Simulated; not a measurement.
# Al15Cu8Mg8, PBE: a self-consistent calculation at fixed positions

Program: an electronic-structure code (development build), plane waves with its own PAW datasets. The cell is a crystal's, with a point defect. It was generated, and needn't be a real material.

## Input

Lengths are in Å, energies in eV and positions fractional. Keys for the starting density, mixing and convergence are left out.

```yaml
crystal:
  lattice:
    - [8.075823, 0.009208, 0.023173]
    - [4.027279, -9.228635, 0.014075]
    - [4.017337, 0.006518, -7.10517]
  atoms:
    - { symbol: Al, position: [0.202291, 0.139906, 0.952758] }
    - { symbol: Al, position: [0.201019, 0.644354, 0.951334] }
    - { symbol: Al, position: [0.69636, 0.145765, 0.947509] }
    - { symbol: Al, position: [0.703263, 0.646007, 0.94747] }
    - { symbol: Al, position: [0.09806, 0.355009, 0.44492] }
    - { symbol: Al, position: [0.081695, 0.85679, 0.450561] }
    - { symbol: Al, position: [0.595833, 0.366585, 0.439702] }
    - { symbol: Al, position: [0.59151, 0.859836, 0.44883] }
    - { symbol: Al, position: [0.299124, 0.359346, 0.049925] }
    - { symbol: Al, position: [0.805946, 0.357641, 0.058965] }
    - { symbol: Al, position: [0.80121, 0.856332, 0.052448] }
    - { symbol: Al, position: [0.394473, 0.140974, 0.5547] }
    - { symbol: Al, position: [0.399974, 0.639952, 0.552308] }
    - { symbol: Al, position: [0.902873, 0.148314, 0.557723] }
    - { symbol: Al, position: [0.899137, 0.644825, 0.551567] }
    - { symbol: Cu, position: [0.009398, 0.218576, 0.759239] }
    - { symbol: Cu, position: [0.015083, 0.729697, 0.745635] }
    - { symbol: Cu, position: [0.517852, 0.220676, 0.746466] }
    - { symbol: Cu, position: [0.517002, 0.722272, 0.75306] }
    - { symbol: Cu, position: [0.486882, 0.277916, 0.255721] }
    - { symbol: Cu, position: [0.490795, 0.779129, 0.236622] }
    - { symbol: Cu, position: [0.992348, 0.275169, 0.25319] }
    - { symbol: Cu, position: [0.984034, 0.775275, 0.255364] }
    - { symbol: Mg, position: [0.158926, 0.436338, 0.746097] }
    - { symbol: Mg, position: [0.157221, 0.933264, 0.756609] }
    - { symbol: Mg, position: [0.663838, 0.433649, 0.757211] }
    - { symbol: Mg, position: [0.649482, 0.930544, 0.755908] }
    - { symbol: Mg, position: [0.338365, 0.067466, 0.249528] }
    - { symbol: Mg, position: [0.33024, 0.572136, 0.245844] }
    - { symbol: Mg, position: [0.836358, 0.056639, 0.25469] }
    - { symbol: Mg, position: [0.831958, 0.56282, 0.256845] }
kpoints:
  mp_grid: { grid: [3, 2, 3], shift: [0.5, 0.0, 0.0] }
magnetization:
  spin_polarized: false
scf:
  occupations: { method: fermi_dirac, width: 0.0595 }
  lower_state_search: "off"
hamiltonian:
  pseudopotentials: { kind: paw }
  xc: pbe
basis:
  ecutwfc: 420
```

## Result

- Free energy: -76458.4727 eV per cell, -2466.4023 eV per atom (its zero depends on the PAW datasets)
- Energy extrapolated to zero smearing: -76458.4190 eV per cell
- Valence electrons: 277
- k-points at the start of the run: 10
- Spin: not polarised

Electrons near each atom are the smooth valence density's integral over a sphere (radii in Å: Al 1.40, Cu 1.40, Mg 1.40). The spheres may overlap, only waves up to 11 Å⁻¹ are summed, and the values aren't ionic charges.

| Atom | Electrons |
|---|---|
| Al 1 | 2.10 |
| Al 2 | 2.14 |
| Al 3 | 2.18 |
| Al 4 | 2.17 |
| Al 5 | 2.18 |
| Al 6 | 2.13 |
| Al 7 | 2.16 |
| Al 8 | 2.16 |
| Al 9 | 2.16 |
| Al 10 | 2.18 |
| Al 11 | 2.19 |
| Al 12 | 2.16 |
| Al 13 | 2.14 |
| Al 14 | 2.19 |
| Al 15 | 2.20 |
| Cu 16 | 18.83 |
| Cu 17 | 18.83 |
| Cu 18 | 18.76 |
| Cu 19 | 18.68 |
| Cu 20 | 18.78 |
| Cu 21 | 18.65 |
| Cu 22 | 18.85 |
| Cu 23 | 18.77 |
| Mg 24 | 8.92 |
| Mg 25 | 8.94 |
| Mg 26 | 8.94 |
| Mg 27 | 8.95 |
| Mg 28 | 8.95 |
| Mg 29 | 8.94 |
| Mg 30 | 8.92 |
| Mg 31 | 8.95 |

Long-wave Fourier components of the smooth valence density, as its integral over the cell times exp(-iG·r), in electrons:

| h k l | d, Å | Re | Im |
|---|---|---|---|
| 0 1 0 | 9.233 | 0.02 | -0.72 |
| 0 0 1 | 7.117 | -1.15 | 0.59 |
| 1 0 0 | 6.583 | 0.78 | 3.19 |
| 1 1 0 | 6.575 | -1.58 | 1.60 |
| 1 0 1 | 6.556 | -1.63 | 1.08 |
| 1 1 1 | 6.546 | 1.03 | 0.36 |
| 0 1 -1 | 5.638 | 0.46 | -1.55 |
| 0 1 1 | 5.635 | -0.83 | 1.35 |
| 1 -1 0 | 4.638 | 2.28 | 0.58 |
| 1 2 0 | 4.630 | -2.94 | 0.06 |
| 1 -1 1 | 4.630 | 1.62 | 2.59 |
| 1 2 1 | 4.619 | 0.39 | 0.86 |
| 0 2 0 | 4.617 | -86.7 | -1.03 |
| 2 1 1 | 4.038 | 1.39 | 4.26 |

This state isn't known to be the ground state.
